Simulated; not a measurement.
# SnNbRh, r2SCAN: a self-consistent calculation at fixed positions

Program: an electronic-structure code (development build), plane waves with its own PAW datasets. The cell matches entry 1523921 of the Crystallography Open Database, at 1.008 times its volume per atom.

## Input

Lengths are in Å, energies in eV and positions fractional. Keys for the starting density, mixing and convergence are left out.

```yaml
crystal:
  lattice:
    - [0.0, 3.074158, 3.074158]
    - [3.074158, 0.0, 3.074158]
    - [3.074158, 3.074158, 0.0]
  atoms:
    - { symbol: Sn, position: [0.25, 0.25, 0.25] }
    - { symbol: Nb, position: [0.0, 0.0, 0.0] }
    - { symbol: Rh, position: [0.5, 0.5, 0.5] }
kpoints:
  mp_grid: { grid: [5, 5, 5], shift: [0.0, 0.0, 0.0] }
magnetization:
  spin_polarized: false
scf:
  occupations: { method: fermi_dirac }
  lower_state_search: "off"
hamiltonian:
  pseudopotentials: { kind: paw }
  xc: r2scan
basis:
  ecutwfc: 500
```

## Result

- Free energy: -17016.5161 eV per cell, -5672.1720 eV per atom (its zero depends on the PAW datasets)
- Energy extrapolated to zero smearing: -17016.4616 eV per cell
- Valence electrons: 44
- k-points at the start of the run: 10
- Spin: not polarised

Electrons near each atom are the smooth valence density's integral over a sphere (radii in Å: Sn 1.40, Nb 1.40, Rh 1.40). The spheres may overlap, only waves up to 11 Å⁻¹ are summed, and the values aren't ionic charges.

| Atom | Electrons |
|---|---|
| Sn 1 | 12.87 |
| Nb 2 | 11.29 |
| Rh 3 | 16.35 |

Long-wave Fourier components of the smooth valence density, as its integral over the cell times exp(-iG·r), in electrons:

| h k l | d, Å | Re | Im |
|---|---|---|---|
| 0 0 1 | 3.550 | -4.23 | -9.29 |
| 0 1 0 | 3.550 | -4.23 | -9.29 |
| 1 0 0 | 3.550 | -4.23 | -9.29 |
| 1 1 1 | 3.550 | -4.23 | 9.29 |
| 0 1 1 | 3.074 | 9.46 | 0.00 |
| 1 0 1 | 3.074 | 9.46 | 0.00 |
| 1 1 0 | 3.074 | 9.46 | 0.00 |
| 0 1 -1 | 2.174 | 17.6 | 0.00 |
| 1 0 -1 | 2.174 | 17.6 | 0.00 |
| 1 1 2 | 2.174 | 17.6 | 0.00 |
| 1 2 1 | 2.174 | 17.6 | 0.00 |
| 1 -1 0 | 2.174 | 17.6 | 0.00 |
| 2 1 1 | 2.174 | 17.6 | 0.00 |
| 1 1 -1 | 1.854 | -2.64 | -4.59 |

This state isn't known to be the ground state.
